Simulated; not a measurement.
# YKS2O6B2Sc2, r2SCAN: a self-consistent calculation at fixed positions

Program: an electronic-structure code (development build), plane waves with its own PAW datasets. The cell is a stack of two films. It was generated, and needn't be a real material.

## Input

Lengths are in Å, energies in eV and positions fractional. Keys for the starting density, mixing and convergence are left out.

```yaml
crystal:
  lattice:
    - [4.383169, 0.084458, -0.141798]
    - [-2.264726, -3.910535, 0.077569]
    - [-0.417337, -0.022667, 13.170993]
  atoms:
    - { symbol: "Y", position: [0.833222, 0.431389, 0.304032] }
    - { symbol: K, position: [0.157654, 0.078527, 0.074374] }
    - { symbol: S, position: [0.176164, 0.074044, 0.404966] }
    - { symbol: S, position: [0.54934, 0.775647, 0.207642] }
    - { symbol: O, position: [0.741638, 0.558417, 0.686278] }
    - { symbol: O, position: [0.442217, 0.861643, 0.684366] }
    - { symbol: O, position: [0.04109, 0.153339, 0.689548] }
    - { symbol: O, position: [0.406801, 0.453887, 0.905449] }
    - { symbol: O, position: [0.672281, 0.171042, 0.919053] }
    - { symbol: O, position: [0.123668, 0.892965, 0.921574] }
    - { symbol: B, position: [0.736735, 0.822272, 0.686298] }
    - { symbol: B, position: [0.382806, 0.165048, 0.914114] }
    - { symbol: Sc, position: [0.076803, 0.527924, 0.802588] }
    - { symbol: Sc, position: [0.408347, 0.179323, 0.566302] }
kpoints:
  mp_grid: { grid: [5, 5, 2], shift: [0.5, 0.5, 0.5] }
magnetization:
  spin_polarized: false
scf:
  occupations: { method: fermi_dirac, width: 0.0101 }
  lower_state_search: "off"
hamiltonian:
  pseudopotentials: { kind: paw }
  xc: r2scan
basis:
  ecutwfc: 500
```

## Result

- Free energy: -15233.2506 eV per cell, -1088.0893 eV per atom (its zero depends on the PAW datasets)
- Energy extrapolated to zero smearing: -15233.2489 eV per cell
- Valence electrons: 96
- k-points at the start of the run: 25
- Spin: not polarised

Electrons near each atom are the smooth valence density's integral over a sphere (radii in Å: Y 1.40, K 1.40, S 1.32, O 0.95, B 1.15, Sc 1.40). The spheres may overlap, only waves up to 11 Å⁻¹ are summed, and the values aren't ionic charges.

| Atom | Electrons |
|---|---|
| Y 1 | 8.69 |
| K 2 | 8.04 |
| S 3 | 5.50 |
| S 4 | 5.37 |
| O 5 | 6.11 |
| O 6 | 5.91 |
| O 7 | 5.87 |
| O 8 | 5.98 |
| O 9 | 5.92 |
| O 10 | 6.10 |
| B 11 | 6.14 |
| B 12 | 7.74 |
| Sc 13 | 9.60 |
| Sc 14 | 9.60 |

Long-wave Fourier components of the smooth valence density, as its integral over the cell times exp(-iG·r), in electrons:

| h k l | d, Å | Re | Im |
|---|---|---|---|
| 0 0 1 | 13.151 | 4.70 | 21.3 |
| 0 0 2 | 6.575 | -10.2 | 3.67 |
| 0 0 3 | 4.383 | 12.5 | 10.7 |
| 1 -1 0 | 3.871 | 1.24 | -13.6 |
| 0 1 0 | 3.866 | 3.89 | -10.2 |
| 1 -1 -1 | 3.772 | 1.55 | 6.18 |
| 1 0 0 | 3.747 | 0.53 | -8.52 |
| 0 1 1 | 3.711 | 0.28 | 0.26 |
| 0 1 -1 | 3.708 | 0.54 | 4.50 |
| 1 -1 1 | 3.657 | -0.53 | 1.14 |
| 1 0 -1 | 3.656 | -1.26 | -3.62 |
| 1 0 1 | 3.553 | 9.34 | -5.44 |
| 1 -1 -2 | 3.423 | 8.31 | -2.58 |
| 0 1 2 | 3.335 | 17.9 | -22.3 |

This state isn't known to be the ground state.
